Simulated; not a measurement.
# Sn2S4Nb2, PBE: a self-consistent calculation at fixed positions

Program: an electronic-structure code (development build), plane waves with its own PAW datasets. The cell is a crystal's, with a point defect. It was generated, and needn't be a real material.

## Input

Lengths are in Å, energies in eV and positions fractional. Keys for the starting density, mixing and convergence are left out.

```yaml
crystal:
  lattice:
    - [3.334983, 0.048715, -0.027752]
    - [-1.625303, 2.813773, -0.016681]
    - [-0.145021, -0.18438, 17.298884]
  atoms:
    - { symbol: Sn, position: [0.998171, 0.017394, 0.16045] }
    - { symbol: S, position: [0.983688, 0.988324, 0.656654] }
    - { symbol: S, position: [0.014137, 0.013371, 0.341015] }
    - { symbol: S, position: [0.998998, 0.998837, 0.836305] }
    - { symbol: Nb, position: [0.319807, 0.653437, 0.24946] }
    - { symbol: Nb, position: [0.671501, 0.324044, 0.750793] }
    - { symbol: Sn, position: [0.007394, 0.013628, 0.997294] }
    - { symbol: S, position: [0.004535, 0.00207, 0.502344] }
kpoints:
  mp_grid: { grid: [6, 6, 1], shift: [0.0, 0.5, 0.0] }
magnetization:
  spin_polarized: false
scf:
  occupations: { method: fermi_dirac }
  lower_state_search: "off"
hamiltonian:
  pseudopotentials: { kind: paw }
  xc: pbe
basis:
  ecutwfc: 420
```

## Result

- Free energy: -24761.0744 eV per cell, -3095.1343 eV per atom (its zero depends on the PAW datasets)
- Energy extrapolated to zero smearing: -24760.9776 eV per cell
- Valence electrons: 78
- k-points at the start of the run: 18
- Spin: not polarised

Electrons near each atom are the smooth valence density's integral over a sphere (radii in Å: Sn 1.40, S 1.32, Nb 1.40). The spheres may overlap, only waves up to 11 Å⁻¹ are summed, and the values aren't ionic charges.

| Atom | Electrons |
|---|---|
| Sn 1 | 12.88 |
| S 2 | 5.38 |
| S 3 | 5.38 |
| S 4 | 5.59 |
| Nb 5 | 11.98 |
| Nb 6 | 11.60 |
| Sn 7 | 12.16 |
| S 8 | 4.77 |

Long-wave Fourier components of the smooth valence density, as the integral over the cell of the density times exp(-iG·r), in electrons:

| h k l | d, Å | Re | Im |
|---|---|---|---|
| 0 0 1 | 17.294 | 11.9 | -6.33 |
| 0 0 2 | 8.647 | -17.9 | -6.62 |
| 0 0 3 | 5.765 | -0.42 | -0.03 |
| 0 0 4 | 4.324 | 18.7 | 5.09 |
| 0 0 5 | 3.459 | 8.97 | 6.51 |
| 1 0 0 | 2.912 | 19.5 | -0.55 |
| 1 0 -1 | 2.883 | 20.4 | 4.43 |
| 0 0 6 | 2.882 | 12.0 | 2.29 |
| 1 0 1 | 2.859 | -3.50 | -4.97 |
| 1 -1 0 | 2.838 | 17.7 | 1.65 |
| 0 1 0 | 2.837 | 18.0 | -1.94 |
| 0 1 -1 | 2.809 | -1.59 | 2.46 |
| 1 -1 -1 | 2.802 | -3.10 | 5.55 |
| 1 -1 1 | 2.799 | 19.5 | -3.94 |

This state isn't known to be the ground state.
